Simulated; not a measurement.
# HoK3O8V2, PBE: a self-consistent calculation at fixed positions

Program: an electronic-structure code (development build), plane waves with its own PAW datasets. The cell is disordered. It was generated, and needn't be a real material.

## Input

Lengths are in Å, energies in eV and positions fractional. Keys for the starting density, mixing and convergence are left out.

```yaml
crystal:
  lattice:
    - [6.359895, -0.825962, -0.806835]
    - [-0.259623, 7.02977, -0.109415]
    - [-0.425185, 1.150137, 5.716657]
  atoms:
    - { symbol: Ho, position: [0.671871, 0.457775, 0.018356] }
    - { symbol: K, position: [0.204957, 0.288161, 0.519978] }
    - { symbol: K, position: [0.899547, 0.066588, 0.951773] }
    - { symbol: O, position: [0.261494, 0.983795, 0.874645] }
    - { symbol: O, position: [0.163961, 0.954082, 0.353788] }
    - { symbol: V, position: [0.213565, 0.703665, 0.687887] }
    - { symbol: V, position: [0.132632, 0.684763, 0.159497] }
    - { symbol: K, position: [0.617469, 0.710735, 0.44865] }
    - { symbol: O, position: [0.44247, 0.024338, 0.461367] }
    - { symbol: O, position: [0.754249, 0.268746, 0.52713] }
    - { symbol: O, position: [0.494038, 0.951335, 0.776363] }
    - { symbol: O, position: [0.310374, 0.181992, 0.135031] }
    - { symbol: O, position: [0.258047, 0.40527, 0.938837] }
    - { symbol: O, position: [0.65675, 0.091265, 0.290279] }
kpoints:
  mp_grid: { grid: [3, 3, 3], shift: [0.0, 0.0, 0.0] }
magnetization:
  spin_polarized: false
scf:
  occupations: { method: fermi_dirac }
  lower_state_search: "off"
hamiltonian:
  pseudopotentials: { kind: paw }
  xc: pbe
basis:
  ecutwfc: 420
```

## Result

- Free energy: -26271.4355 eV per cell, -1876.5311 eV per atom (its zero depends on the PAW datasets)
- Energy extrapolated to zero smearing: -26270.8445 eV per cell
- Valence electrons: 122
- k-points at the start of the run: 14
- Spin: not polarised

Electrons near each atom are the smooth valence density's integral over a sphere (radii in Å: Ho 1.40, K 1.40, O 0.95, V 1.40). The spheres may overlap, only waves up to 11 Å⁻¹ are summed, and the values aren't ionic charges.

| Atom | Electrons |
|---|---|
| Ho 1 | 18.80 |
| K 2 | 7.90 |
| K 3 | 7.90 |
| O 4 | 5.35 |
| O 5 | 5.41 |
| V 6 | 11.66 |
| V 7 | 11.66 |
| K 8 | 7.89 |
| O 9 | 5.29 |
| O 10 | 5.32 |
| O 11 | 5.36 |
| O 12 | 5.30 |
| O 13 | 5.41 |
| O 14 | 5.32 |

Long-wave Fourier components of the smooth valence density, as the integral over the cell of the density times exp(-iG·r), in electrons:

| h k l | d, Å | Re | Im |
|---|---|---|---|
| 0 1 0 | 6.859 | 1.18 | -0.45 |
| 1 0 0 | 6.256 | -9.20 | -14.2 |
| 0 0 1 | 5.637 | 10.4 | -3.22 |
| 1 -1 0 | 4.946 | -14.4 | -15.9 |
| 0 1 1 | 4.728 | -18.1 | -4.25 |
| 1 0 -1 | 4.664 | -3.26 | 8.22 |
| 1 1 0 | 4.355 | 12.4 | -4.97 |
| 1 -1 -1 | 4.330 | 19.3 | -10.8 |
| 0 1 -1 | 4.059 | -11.0 | -4.76 |
| 1 0 1 | 3.833 | 10.2 | 4.22 |
| 1 1 -1 | 3.511 | 9.17 | -1.60 |
| 0 2 0 | 3.430 | 5.54 | -6.02 |
| 1 1 1 | 3.385 | 18.5 | 2.87 |
| 1 -1 1 | 3.308 | -1.77 | -18.3 |

This state isn't known to be the ground state. Spin polarisation was switched off, and a magnetic state may lie much lower.
